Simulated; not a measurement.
# EuAu2, a composed functional: a self-consistent calculation at fixed positions

Program: an electronic-structure code (development build), plane waves with its own PAW datasets. The cell is a known structure type with other elements put in, then strained and with its atoms displaced. It was generated, and needn't be a real material.

## Input

Lengths are in Å, energies in eV and positions fractional. Keys for the starting density, mixing and convergence are left out.

```yaml
crystal:
  lattice:
    - [-0.013145, 4.289367, 0.060271]
    - [4.261815, -0.013145, 0.057164]
    - [2.055874, 2.065929, -5.009653]
  atoms:
    - { symbol: Eu, position: [0.032811, 0.985435, 0.995314] }
    - { symbol: Au, position: [0.710891, 0.235487, 0.5153] }
    - { symbol: Au, position: [0.252775, 0.782388, 0.483222] }
kpoints:
  mp_grid: { grid: [5, 5, 4], shift: [0.5, 0.5, 0.5] }
magnetization:
  spin_polarized: false
scf:
  occupations: { method: fermi_dirac }
  lower_state_search: standard
hamiltonian:
  pseudopotentials: { kind: paw }
  xc: { exchange: r2scan, correlation: pbe }
basis:
  ecutwfc: 500
```

## Result

- Free energy: -35095.7102 eV per cell, -11698.5701 eV per atom (its zero depends on the PAW datasets)
- Energy extrapolated to zero smearing: -35095.6229 eV per cell
- Valence electrons: 55
- k-points at the start of the run: 50
- Spin: not polarised

Electrons near each atom are the smooth valence density's integral over a sphere (radii in Å: Eu 1.40, Au 1.40). The spheres may overlap, only waves up to 11 Å⁻¹ are summed, and the values aren't ionic charges.

| Atom | Electrons |
|---|---|
| Eu 1 | 14.59 |
| Au 2 | 17.75 |
| Au 3 | 17.76 |

Long-wave Fourier components of the smooth valence density, as the integral over the cell of the density times exp(-iG·r), in electrons:

| h k l | d, Å | Re | Im |
|---|---|---|---|
| 0 0 1 | 5.066 | -18.5 | 0.25 |
| 1 0 0 | 3.990 | 7.73 | -2.83 |
| 0 1 0 | 3.966 | 15.9 | 0.83 |
| 1 0 1 | 3.909 | 12.2 | -1.93 |
| 0 1 1 | 3.890 | 10.2 | 1.46 |
| 1 -1 0 | 3.033 | -14.0 | -6.91 |
| 1 1 1 | 3.012 | -13.4 | -2.29 |
| 1 0 -1 | 2.690 | 13.3 | -1.49 |
| 0 1 -1 | 2.682 | 3.49 | 0.85 |
| 1 1 0 | 2.635 | 28.3 | 0.18 |
| 1 0 2 | 2.617 | 9.81 | -1.06 |
| 0 1 2 | 2.612 | 7.22 | 1.31 |
| 1 -1 -1 | 2.603 | 28.0 | 0.62 |
| 1 -1 1 | 2.601 | 28.0 | 1.25 |

This state isn't known to be the ground state. Spin polarisation was switched off, and a magnetic state may lie much lower.
